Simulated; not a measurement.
# Ga3Mg3La3, PBE: a self-consistent calculation at fixed positions

Program: an electronic-structure code (development build), plane waves with its own PAW datasets. The cell is strained, with displaced atoms. It was generated, and needn't be a real material.

## Input

Lengths are in Å, energies in eV and positions fractional. Keys for the starting density, mixing and convergence are left out.

```yaml
crystal:
  lattice:
    - [7.56729, 0.040854, -0.091698]
    - [-3.748265, 6.755442, 0.076606]
    - [-0.055439, 0.021472, 4.564859]
  atoms:
    - { symbol: Ga, position: [0.335104, 0.671066, 0.507049] }
    - { symbol: Ga, position: [0.699393, 0.362971, 0.475431] }
    - { symbol: Ga, position: [0.002992, 0.984488, 0.014261] }
    - { symbol: Mg, position: [0.248498, 0.001699, 0.510852] }
    - { symbol: Mg, position: [0.767253, 0.769533, 0.483455] }
    - { symbol: Mg, position: [0.003947, 0.238907, 0.488255] }
    - { symbol: La, position: [0.587901, 0.998126, 0.989737] }
    - { symbol: La, position: [0.433254, 0.448079, 0.985373] }
    - { symbol: La, position: [0.0183, 0.570227, 0.991279] }
kpoints:
  mp_grid: { grid: [3, 3, 4], shift: [0.0, 0.0, 0.5] }
magnetization:
  spin_polarized: false
scf:
  occupations: { method: fermi_dirac, width: 0.0197 }
  lower_state_search: "off"
hamiltonian:
  pseudopotentials: { kind: paw }
  xc: pbe
basis:
  ecutwfc: 420
```

## Result

- Free energy: -35874.7871 eV per cell, -3986.0875 eV per atom (its zero depends on the PAW datasets)
- Energy extrapolated to zero smearing: -35874.7843 eV per cell
- Valence electrons: 102
- k-points at the start of the run: 18
- Spin: not polarised

Electrons near each atom are the smooth valence density's integral over a sphere (radii in Å: Ga 1.40, Mg 1.40, La 1.40). The spheres may overlap, only waves up to 11 Å⁻¹ are summed, and the values aren't ionic charges.

| Atom | Electrons |
|---|---|
| Ga 1 | 12.08 |
| Ga 2 | 11.98 |
| Ga 3 | 11.97 |
| Mg 4 | 8.89 |
| Mg 5 | 8.94 |
| Mg 6 | 8.93 |
| La 7 | 8.19 |
| La 8 | 8.19 |
| La 9 | 8.24 |

Long-wave Fourier components of the smooth valence density, as its integral over the cell times exp(-iG·r), in electrons:

| h k l | d, Å | Re | Im |
|---|---|---|---|
| 0 1 0 | 6.775 | 1.79 | 3.53 |
| 1 0 0 | 6.636 | 5.57 | 0.60 |
| 1 -1 0 | 6.575 | 2.73 | 1.38 |
| 0 0 1 | 4.564 | -15.5 | -1.66 |
| 1 1 0 | 3.897 | 17.5 | -7.63 |
| 1 -2 0 | 3.860 | 18.1 | -5.99 |
| 0 1 1 | 3.802 | 6.33 | 0.37 |
| 1 -1 -1 | 3.795 | 8.36 | 1.61 |
| 1 0 -1 | 3.790 | 2.34 | 1.08 |
| 2 -1 0 | 3.783 | 16.4 | 2.81 |
| 0 1 -1 | 3.769 | 8.83 | 0.59 |
| 1 0 1 | 3.731 | 8.85 | -2.48 |
| 1 -1 1 | 3.705 | 6.59 | -0.97 |
| 0 2 0 | 3.388 | 7.16 | 3.27 |

This state isn't known to be the ground state.
